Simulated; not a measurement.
# CrO2, r2SCAN: a self-consistent calculation at fixed positions

Program: an electronic-structure code (development build), plane waves with its own PAW datasets. The system is an isolated atom, molecule or cluster in a periodic box.

## Input

Lengths are in Å, energies in eV and positions fractional. Keys for the starting density, mixing and convergence are left out.

```yaml
crystal:
  lattice:
    - [10.962243, 0.0, 0.0]
    - [0.0, 8.892352, 0.0]
    - [0.0, 0.0, 7.696559]
  atoms:
    - { symbol: Cr, position: [0.500458851, 0.509780353, 0.496677365] }
    - { symbol: O, position: [0.348715735, 0.42988703, 0.503322635] }
    - { symbol: O, position: [0.651284265, 0.57011297, 0.502993049] }
kpoints:
  mp_grid: { grid: [1, 1, 1], shift: [0.0, 0.0, 0.0] }
magnetization:
  spin_polarized: false
scf:
  occupations: { method: fermi_dirac }
  lower_state_search: "off"
hamiltonian:
  pseudopotentials: { kind: paw }
  xc: r2scan
basis:
  ecutwfc: 500
```

## Result

- Free energy: -4512.6767 eV per cell, -1504.2256 eV per atom (its zero depends on the PAW datasets)
- Energy extrapolated to zero smearing: -4512.5380 eV per cell
- Valence electrons: 26
- k-points at the start of the run: 1
- Spin: not polarised

Electrons near each atom are the smooth valence density's integral over a sphere (radii in Å: Cr 1.40, O 0.95). The spheres may overlap, only waves up to 11 Å⁻¹ are summed, and the values aren't ionic charges.

| Atom | Electrons |
|---|---|
| Cr 1 | 13.74 |
| O 2 | 5.48 |
| O 3 | 5.53 |

Long-wave Fourier components of the smooth valence density, as its integral over the cell times exp(-iG·r), in electrons:

| h k l | d, Å | Re | Im |
|---|---|---|---|
| 1 0 0 | 10.962 | -19.9 | 0.02 |
| 0 1 0 | 8.892 | -23.7 | 0.73 |
| 0 0 1 | 7.697 | -24.5 | 0.00 |
| 1 1 0 | 6.906 | 14.2 | -0.73 |
| 1 -1 0 | 6.906 | 22.6 | 0.69 |
| 1 0 1 | 6.299 | 18.8 | 0.07 |
| 1 0 -1 | 6.299 | 18.8 | -0.12 |
| 0 1 1 | 5.819 | 22.3 | -0.68 |
| 0 1 -1 | 5.819 | 22.3 | -0.72 |
| 2 0 0 | 5.481 | 7.75 | -0.05 |
| 1 1 1 | 5.140 | -13.5 | 0.52 |
| 1 1 -1 | 5.140 | -13.4 | 0.89 |
| 1 -1 1 | 5.140 | -21.4 | -0.69 |
| 1 -1 -1 | 5.140 | -21.4 | -0.63 |

A later search on this cell and these settings reached a state 107 meV per atom lower, so the state above isn't the ground state.
